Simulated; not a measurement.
# O3CrCa, HSE06: a self-consistent calculation at fixed positions

Program: an electronic-structure code (development build), plane waves with its own PAW datasets. The cell is a known structure type with other elements put in, at an estimated volume. It was generated, and needn't be a real material.

## Input

Lengths are in Å, energies in eV and positions fractional. Keys for the starting density, mixing and convergence are left out.

```yaml
crystal:
  lattice:
    - [3.965868, 0.0, 0.0]
    - [0.0, 3.965868, 0.0]
    - [0.0, 0.0, 3.965868]
  atoms:
    - { symbol: O, position: [0.5, 0.5, 0.0] }
    - { symbol: O, position: [0.0, 0.5, 0.5] }
    - { symbol: O, position: [0.5, 0.0, 0.5] }
    - { symbol: Cr, position: [0.5, 0.5, 0.5], spin: 3.0 }
    - { symbol: Ca, position: [0.0, 0.0, 0.0] }
kpoints:
  mp_grid: { grid: [3, 3, 3], shift: [0, 0, 0] }
magnetization:
  spin_polarized: true
scf:
  occupations: { method: gaussian, width: 0.1339 }
hamiltonian:
  pseudopotentials: { kind: paw }
  xc: hse06
basis:
  ecutwfc: 420
```

## Result

The hybrid ran on the mesh above. Its free energy and density were then corrected to a 5×5×5 mesh, by adding the change that a PBE run showed between the two meshes.

- Free energy: -6899.4397 eV per cell, -1379.8879 eV per atom (its zero depends on the PAW datasets)
- Valence electrons: 42
- Spin: collinear
- Total spin moment of the cell: about 2.0 μB

Electrons near each atom are the smooth valence density's integral over a sphere (radii in Å: O 0.95, Cr 1.40, Ca 1.40). The spheres may overlap, only waves up to 11 Å⁻¹ are summed, and the values aren't ionic charges. The spin moments are the program's own, from other spheres that don't overlap.

| Atom | Electrons | Spin moment, μB |
|---|---|---|
| O 1 | 5.68 | -0.03 |
| O 2 | 5.68 | -0.03 |
| O 3 | 5.68 | -0.03 |
| Cr 4 | 13.88 | 1.82 |
| Ca 5 | 8.23 | 0.00 |

Long-wave Fourier components of the smooth valence density, as the integral over the cell of the density times exp(-iG·r), in electrons:

| h k l | d, Å | Re | Im |
|---|---|---|---|
| 0 0 1 | 3.966 | -9.01 | 0.00 |
| 0 1 0 | 3.966 | -9.01 | 0.00 |
| 1 0 0 | 3.966 | -9.01 | 0.00 |
| 0 1 1 | 2.804 | 9.65 | 0.00 |
| 0 1 -1 | 2.804 | 9.58 | 0.00 |
| 1 0 1 | 2.804 | 9.58 | 0.00 |
| 1 0 -1 | 2.804 | 9.65 | 0.00 |
| 1 1 0 | 2.804 | 9.58 | 0.00 |
| 1 -1 0 | 2.804 | 9.65 | 0.00 |
| 1 1 1 | 2.290 | 7.58 | 0.00 |
| 1 1 -1 | 2.290 | 7.58 | 0.00 |
| 1 -1 1 | 2.290 | 7.58 | 0.00 |
| 1 -1 -1 | 2.290 | 7.58 | 0.00 |
| 0 0 2 | 1.983 | 18.9 | 0.00 |

This state isn't known to be the ground state. The atoms' spin moments are those before the correction to the finer mesh. A hybrid can settle in a wrong state on a partly filled d or f shell, so these values are doubtful.
